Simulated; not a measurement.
# Nb3CsO10Sr2, a composed functional: a self-consistent calculation at fixed positions

Program: an electronic-structure code (development build), plane waves with its own PAW datasets. The cell is disordered. It was generated, and needn't be a real material.

## Input

Lengths are in Å, energies in eV and positions fractional. Keys for the starting density, mixing and convergence are left out.

```yaml
crystal:
  lattice:
    - [5.41077, 0.490745, 0.883319]
    - [0.328043, 7.049839, 1.54999]
    - [-0.066186, -1.935157, 6.477235]
  atoms:
    - { symbol: Nb, position: [0.552954, 0.52544, 0.383703] }
    - { symbol: Nb, position: [0.519835, 0.952325, 0.321583] }
    - { symbol: Cs, position: [0.325984, 0.12474, 0.844234] }
    - { symbol: Nb, position: [0.086576, 0.487993, 0.210282] }
    - { symbol: O, position: [0.912239, 0.048586, 0.30522] }
    - { symbol: O, position: [0.604575, 0.331725, 0.080363] }
    - { symbol: O, position: [0.11549, 0.091585, 0.476913] }
    - { symbol: O, position: [0.567598, 0.786421, 0.607907] }
    - { symbol: Sr, position: [0.03597, 0.773644, 0.591771] }
    - { symbol: Sr, position: [0.62121, 0.649898, 0.942158] }
    - { symbol: O, position: [0.788823, 0.04833, 0.004307] }
    - { symbol: O, position: [0.133611, 0.57145, 0.877733] }
    - { symbol: O, position: [0.890205, 0.227451, 0.144438] }
    - { symbol: O, position: [0.896927, 0.280968, 0.407965] }
    - { symbol: O, position: [0.611295, 0.222145, 0.497843] }
    - { symbol: O, position: [0.036468, 0.818169, 0.203823] }
kpoints:
  mp_grid: { grid: [4, 3, 3], shift: [0.0, 0.5, 0.5] }
magnetization:
  spin_polarized: false
scf:
  occupations: { method: fermi_dirac }
  lower_state_search: "off"
hamiltonian:
  pseudopotentials: { kind: paw }
  xc:
    exchange: { pbe: { weight: 1.0, kappa: 1.046, mu: 0.1996 } }
    correlation: { pbe: { weight: 1.0, beta: 0.0501 } }
basis:
  ecutwfc: 420
```

## Result

- Free energy: -32041.4527 eV per cell, -2002.5908 eV per atom (its zero depends on the PAW datasets)
- Energy extrapolated to zero smearing: -32041.2565 eV per cell
- Valence electrons: 128
- k-points at the start of the run: 19
- Spin: not polarised

Electrons near each atom are the smooth valence density's integral over a sphere (radii in Å: Nb 1.40, Cs 1.40, O 0.95, Sr 1.40). The spheres may overlap, only waves up to 11 Å⁻¹ are summed, and the values aren't ionic charges.

| Atom | Electrons |
|---|---|
| Nb 1 | 11.11 |
| Nb 2 | 10.92 |
| Cs 3 | 6.75 |
| Nb 4 | 11.05 |
| O 5 | 5.43 |
| O 6 | 5.46 |
| O 7 | 5.49 |
| O 8 | 5.57 |
| Sr 9 | 8.11 |
| Sr 10 | 8.08 |
| O 11 | 5.41 |
| O 12 | 5.49 |
| O 13 | 5.46 |
| O 14 | 5.50 |
| O 15 | 5.46 |
| O 16 | 5.43 |

Long-wave Fourier components of the smooth valence density, as its integral over the cell times exp(-iG·r), in electrons:

| h k l | d, Å | Re | Im |
|---|---|---|---|
| 0 1 0 | 7.093 | 1.72 | -0.70 |
| 0 0 1 | 6.682 | -8.07 | -29.3 |
| 1 0 0 | 5.380 | 1.94 | 12.2 |
| 0 1 -1 | 5.114 | 2.17 | -3.67 |
| 1 1 0 | 4.705 | 8.24 | 0.52 |
| 0 1 1 | 4.646 | -19.1 | -1.09 |
| 1 0 1 | 4.493 | 14.2 | -6.42 |
| 1 -1 0 | 3.962 | -5.12 | 6.90 |
| 1 1 1 | 3.946 | -5.59 | -0.69 |
| 1 0 -1 | 3.942 | -4.89 | 7.65 |
| 1 1 -1 | 3.755 | -3.72 | 18.8 |
| 1 -1 1 | 3.660 | 6.23 | 11.0 |
| 0 2 0 | 3.546 | 4.13 | -9.60 |
| 0 0 2 | 3.341 | 5.11 | 9.45 |

This state isn't known to be the ground state.
